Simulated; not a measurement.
# Ge4Cu2Fe4, PBE: a self-consistent calculation at fixed positions

Program: an electronic-structure code (development build), plane waves with its own PAW datasets. The cell is disordered. It was generated, and needn't be a real material.

## Input

Lengths are in Å, energies in eV and positions fractional. Keys for the starting density, mixing and convergence are left out.

```yaml
crystal:
  lattice:
    - [5.253327, -0.918197, 0.932639]
    - [-0.195593, 6.415745, -0.254128]
    - [0.198493, 1.352694, 4.118975]
  atoms:
    - { symbol: Ge, position: [0.812473, 0.296132, 0.029627] }
    - { symbol: Ge, position: [0.372836, 0.174621, 0.032145] }
    - { symbol: Cu, position: [0.085954, 0.927127, 0.54271] }
    - { symbol: Cu, position: [0.808239, 0.573291, 0.523912] }
    - { symbol: Fe, position: [0.606005, 0.616461, 0.045123] }
    - { symbol: Fe, position: [0.201188, 0.783324, 0.076981] }
    - { symbol: Fe, position: [0.524592, 0.84162, 0.414079] }
    - { symbol: Fe, position: [0.084299, 0.326557, 0.417475] }
    - { symbol: Ge, position: [0.244255, 0.50117, 0.814232] }
    - { symbol: Ge, position: [0.676689, 0.016299, 0.797536] }
kpoints:
  mp_grid: { grid: [4, 3, 5], shift: [0.0, 0.0, 0.0] }
magnetization:
  spin_polarized: false
scf:
  occupations: { method: fermi_dirac }
  lower_state_search: "off"
hamiltonian:
  pseudopotentials: { kind: paw }
  xc: pbe
basis:
  ecutwfc: 420
```

## Result

- Free energy: -48346.2502 eV per cell, -4834.6250 eV per atom (its zero depends on the PAW datasets)
- Energy extrapolated to zero smearing: -48345.9933 eV per cell
- Valence electrons: 158
- k-points at the start of the run: 31
- Spin: not polarised

Electrons near each atom are the smooth valence density's integral over a sphere (radii in Å: Ge 1.40, Cu 1.40, Fe 1.40). The spheres may overlap, only waves up to 11 Å⁻¹ are summed, and the values aren't ionic charges.

| Atom | Electrons |
|---|---|
| Ge 1 | 13.44 |
| Ge 2 | 13.43 |
| Cu 3 | 18.73 |
| Cu 4 | 18.80 |
| Fe 5 | 15.83 |
| Fe 6 | 15.84 |
| Fe 7 | 15.90 |
| Fe 8 | 15.86 |
| Ge 9 | 13.49 |
| Ge 10 | 13.43 |

Long-wave Fourier components of the smooth valence density, as its integral over the cell times exp(-iG·r), in electrons:

| h k l | d, Å | Re | Im |
|---|---|---|---|
| 0 1 0 | 5.967 | -4.54 | 14.7 |
| 1 0 0 | 5.163 | 3.56 | -1.26 |
| 1 -1 0 | 4.533 | -7.04 | 1.20 |
| 0 0 1 | 4.070 | -0.66 | 0.22 |
| 0 1 1 | 3.998 | -4.35 | -11.6 |
| 1 0 1 | 3.614 | -32.5 | -2.21 |
| 1 1 0 | 3.481 | -6.11 | -21.9 |
| 1 1 1 | 3.233 | -5.77 | 19.7 |
| 1 -1 -1 | 3.094 | -7.17 | -0.68 |
| 0 2 0 | 2.983 | 2.59 | 8.40 |
| 1 -1 1 | 2.967 | -15.5 | 2.91 |
| 0 1 -1 | 2.957 | -7.81 | -14.5 |
| 1 -2 0 | 2.936 | -19.6 | -9.82 |
| 1 0 -1 | 2.896 | -21.1 | -7.42 |

This state isn't known to be the ground state.
